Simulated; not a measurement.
# Na4Cd2Sn2Ge, r2SCAN: a self-consistent calculation at fixed positions

Program: an electronic-structure code (development build), plane waves with its own PAW datasets. The cell is a crystal's, with a point defect. It was generated, and needn't be a real material.

## Input

Lengths are in Å, energies in eV and positions fractional. Keys for the starting density, mixing and convergence are left out.

```yaml
crystal:
  lattice:
    - [5.215086, -0.058211, -0.031633]
    - [-2.657955, 4.590184, 0.037024]
    - [-0.064097, 0.049618, 10.644742]
  atoms:
    - { symbol: Na, position: [0.32758, 0.661166, 0.415479] }
    - { symbol: Na, position: [0.665583, 0.342154, 0.90654] }
    - { symbol: Na, position: [0.299068, 0.657731, 0.092966] }
    - { symbol: Na, position: [0.709608, 0.36141, 0.581004] }
    - { symbol: Cd, position: [0.995699, 0.980602, 0.256202] }
    - { symbol: Cd, position: [0.017618, 0.984372, 0.750469] }
    - { symbol: Sn, position: [0.302713, 0.645068, 0.739022] }
    - { symbol: Sn, position: [0.681721, 0.305647, 0.243819] }
    - { symbol: Ge, position: [0.046922, 0.046833, 0.525421] }
kpoints:
  mp_grid: { grid: [4, 4, 2], shift: [0.5, 0.5, 0.0] }
magnetization:
  spin_polarized: false
scf:
  occupations: { method: fermi_dirac, width: 0.0547 }
  lower_state_search: "off"
hamiltonian:
  pseudopotentials: { kind: paw }
  xc: r2scan
basis:
  ecutwfc: 500
```

## Result

- Free energy: -38871.0311 eV per cell, -4319.0035 eV per atom (its zero depends on the PAW datasets)
- Energy extrapolated to zero smearing: -38871.0019 eV per cell
- Valence electrons: 118
- k-points at the start of the run: 16
- Spin: not polarised

Electrons near each atom are the smooth valence density's integral over a sphere (radii in Å: Na 1.40, Cd 1.40, Sn 1.40, Ge 1.40). The spheres may overlap, only waves up to 11 Å⁻¹ are summed, and the values aren't ionic charges.

| Atom | Electrons |
|---|---|
| Na 1 | 8.24 |
| Na 2 | 8.20 |
| Na 3 | 8.20 |
| Na 4 | 8.29 |
| Cd 5 | 18.68 |
| Cd 6 | 18.84 |
| Sn 7 | 12.16 |
| Sn 8 | 12.18 |
| Ge 9 | 12.82 |

Long-wave Fourier components of the smooth valence density, as its integral over the cell times exp(-iG·r), in electrons:

| h k l | d, Å | Re | Im |
|---|---|---|---|
| 0 0 1 | 10.644 | -15.1 | 1.98 |
| 0 0 2 | 5.322 | -31.8 | -4.66 |
| 1 -1 0 | 4.570 | 14.5 | -4.12 |
| 0 1 0 | 4.560 | 16.6 | -0.79 |
| 1 0 0 | 4.484 | 24.5 | -5.15 |
| 1 -1 -1 | 4.223 | -10.3 | -5.66 |
| 0 1 1 | 4.205 | -14.4 | 0.41 |
| 0 1 -1 | 4.178 | -5.99 | 3.10 |
| 1 -1 1 | 4.177 | -12.4 | 2.00 |
| 1 0 -1 | 4.141 | -19.0 | 0.47 |
| 1 0 1 | 4.124 | -4.01 | 5.67 |
| 0 0 3 | 3.548 | -9.91 | 4.95 |
| 1 -1 -2 | 3.493 | -15.7 | 2.21 |
| 0 1 2 | 3.478 | -17.9 | -4.94 |

This state isn't known to be the ground state.
